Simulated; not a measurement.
# LuSb2S6, RPBE: a self-consistent calculation at fixed positions

Program: an electronic-structure code (development build), plane waves with its own PAW datasets. The cell is a known structure type with other elements put in, at an estimated volume. It was generated, and needn't be a real material.

## Input

Lengths are in Å, energies in eV and positions fractional. Keys for the starting density, mixing and convergence are left out.

```yaml
crystal:
  lattice:
    - [6.275644, 0.0, 0.0]
    - [-3.137816, 5.434864, 0.0]
    - [0.0, 0.0, 5.620259]
  atoms:
    - { symbol: Lu, position: [0.0, 0.0, 0.0] }
    - { symbol: Sb, position: [0.33333, 0.66667, 0.5] }
    - { symbol: Sb, position: [0.66667, 0.33333, 0.5] }
    - { symbol: S, position: [0.3565, 0.0, 0.2677] }
    - { symbol: S, position: [0.0, 0.3565, 0.2677] }
    - { symbol: S, position: [0.6435, 0.6435, 0.2677] }
    - { symbol: S, position: [0.0, 0.6435, 0.7323] }
    - { symbol: S, position: [0.6435, 0.0, 0.7323] }
    - { symbol: S, position: [0.3565, 0.3565, 0.7323] }
kpoints:
  mp_grid: { grid: [4, 4, 3], shift: [0.0, 0.0, 0.5] }
magnetization:
  spin_polarized: false
scf:
  occupations: { method: gaussian, width: 0.0109 }
  lower_state_search: "off"
hamiltonian:
  pseudopotentials: { kind: paw }
  xc: rpbe
basis:
  ecutwfc: 420
```

## Result

- Free energy: -33166.5542 eV per cell, -3685.1727 eV per atom (its zero depends on the PAW datasets)
- Energy extrapolated to zero smearing: -33166.5542 eV per cell
- Valence electrons: 91
- k-points at the start of the run: 9
- Spin: not polarised

Electrons near each atom are the smooth valence density's integral over a sphere (radii in Å: Lu 1.40, Sb 1.40, S 1.32). The spheres may overlap, only waves up to 11 Å⁻¹ are summed, and the values aren't ionic charges.

| Atom | Electrons |
|---|---|
| Lu 1 | 22.81 |
| Sb 2 | 13.44 |
| Sb 3 | 13.44 |
| S 4 | 5.52 |
| S 5 | 5.52 |
| S 6 | 5.52 |
| S 7 | 5.52 |
| S 8 | 5.52 |
| S 9 | 5.52 |

Long-wave Fourier components of the smooth valence density, as its integral over the cell times exp(-iG·r), in electrons:

| h k l | d, Å | Re | Im |
|---|---|---|---|
| 0 0 1 | 5.620 | -6.15 | 0.00 |
| 0 1 0 | 5.435 | 7.17 | 0.00 |
| 1 0 0 | 5.435 | 7.17 | 0.00 |
| 1 -1 0 | 5.435 | 7.17 | 0.00 |
| 0 1 1 | 3.907 | 30.0 | 0.00 |
| 0 1 -1 | 3.907 | 30.0 | 0.00 |
| 1 0 1 | 3.907 | 30.0 | 0.00 |
| 1 0 -1 | 3.907 | 30.0 | 0.00 |
| 1 -1 1 | 3.907 | 30.0 | 0.00 |
| 1 -1 -1 | 3.907 | 30.0 | 0.00 |
| 1 1 0 | 3.138 | 27.3 | 0.00 |
| 2 -1 0 | 3.138 | 27.3 | 0.00 |
| 1 -2 0 | 3.138 | 27.3 | 0.00 |
| 0 0 2 | 2.810 | 19.7 | 0.00 |

This state isn't known to be the ground state.
